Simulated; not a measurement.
# WBa2FeO6, PBEsol +U: a self-consistent calculation at fixed positions

Program: an electronic-structure code (development build), plane waves with its own PAW datasets. The cell is a known structure type with other elements put in, at an estimated volume. It was generated, and needn't be a real material.

## Input

Lengths are in Å, energies in eV and positions fractional. Keys for the starting density, mixing and convergence are left out.

```yaml
crystal:
  lattice:
    - [0.0, 4.006361, 4.006361]
    - [4.006361, 0.0, 4.006361]
    - [4.006361, 4.006361, 0.0]
  symmetry: { detect: false, time_reversal: true }
  atoms:
    - { symbol: W, position: [0.0, 0.0, 0.0], spin: 1.0 }
    - { symbol: Ba, position: [0.25, 0.25, 0.25] }
    - { symbol: Ba, position: [0.75, 0.75, 0.75] }
    - { symbol: Fe, position: [0.5, 0.5, 0.5], spin: -4.0 }
    - { symbol: O, position: [0.776, 0.224, 0.224] }
    - { symbol: O, position: [0.224, 0.776, 0.224] }
    - { symbol: O, position: [0.224, 0.776, 0.776] }
    - { symbol: O, position: [0.776, 0.224, 0.776] }
    - { symbol: O, position: [0.224, 0.224, 0.776] }
    - { symbol: O, position: [0.776, 0.776, 0.224] }
kpoints:
  mp_grid: { grid: [4, 4, 4], shift: [0.0, 0.0, 0.0] }
magnetization:
  spin_polarized: true
scf:
  occupations: { method: methfessel_paxton, width: 0.1122 }
  lower_state_search: "off"
hamiltonian:
  pseudopotentials: { kind: paw }
  xc: pbesol
  hubbard:
    projectors: all-electron-ortho-atomic
    sites:
      - { l: d, u_eff: 0.7, site: 0 }
      - { l: d, u_eff: 3.74, site: 3 }
      - { l: p, u_eff: 0.0, site: 4 }
      - { l: p, u_eff: 0.0, site: 5 }
      - { l: p, u_eff: 0.0, site: 6 }
      - { l: p, u_eff: 0.0, site: 7 }
      - { l: p, u_eff: 0.0, site: 8 }
      - { l: p, u_eff: 0.0, site: 9 }
    v: [{ species: [Fe, O], l: [d, p], v: 1.26, r_cut: 2.654 }]
basis:
  ecutwfc: 420
```

## Result

- Free energy: -29801.0372 eV per cell, -2980.1037 eV per atom (its zero depends on the PAW datasets)
- Energy extrapolated to zero smearing: -29801.0372 eV per cell
- Valence electrons: 86
- k-points at the start of the run: 36
- Spin: collinear
- Total spin moment of the cell: about -4.0 μB

Electrons near each atom are the smooth valence density's integral over a sphere (radii in Å: W 1.40, Ba 1.40, Fe 1.40, O 0.95). The spheres may overlap, only waves up to 11 Å⁻¹ are summed, and the values aren't ionic charges. The spin moments are the program's own, from other spheres that don't overlap.

| Atom | Electrons | Spin moment, μB |
|---|---|---|
| W 1 | 15.24 | -0.01 |
| Ba 2 | 7.42 | 0.00 |
| Ba 3 | 7.42 | 0.00 |
| Fe 4 | 15.19 | -3.45 |
| O 5 | 5.84 | -0.04 |
| O 6 | 5.84 | -0.04 |
| O 7 | 5.84 | -0.04 |
| O 8 | 5.84 | -0.04 |
| O 9 | 5.84 | -0.04 |
| O 10 | 5.84 | -0.04 |

Long-wave Fourier components of the smooth valence density, as its integral over the cell times exp(-iG·r), in electrons:

| h k l | d, Å | Re | Im |
|---|---|---|---|
| 0 0 1 | 4.626 | 1.93 | 0.00 |
| 0 1 0 | 4.626 | 1.93 | 0.00 |
| 1 0 0 | 4.626 | 1.90 | 0.00 |
| 1 1 1 | 4.626 | 1.90 | 0.00 |
| 0 1 1 | 4.006 | 22.5 | 0.00 |
| 1 0 1 | 4.006 | 22.5 | 0.00 |
| 1 1 0 | 4.006 | 22.5 | 0.00 |
| 0 1 -1 | 2.833 | 15.9 | 0.00 |
| 1 0 -1 | 2.833 | 16.0 | 0.00 |
| 1 1 2 | 2.833 | 16.0 | 0.00 |
| 1 2 1 | 2.833 | 16.0 | 0.00 |
| 1 -1 0 | 2.833 | 16.0 | 0.00 |
| 2 1 1 | 2.833 | 16.1 | 0.00 |
| 0 1 2 | 2.416 | -5.51 | 0.00 |

This state isn't known to be the ground state.
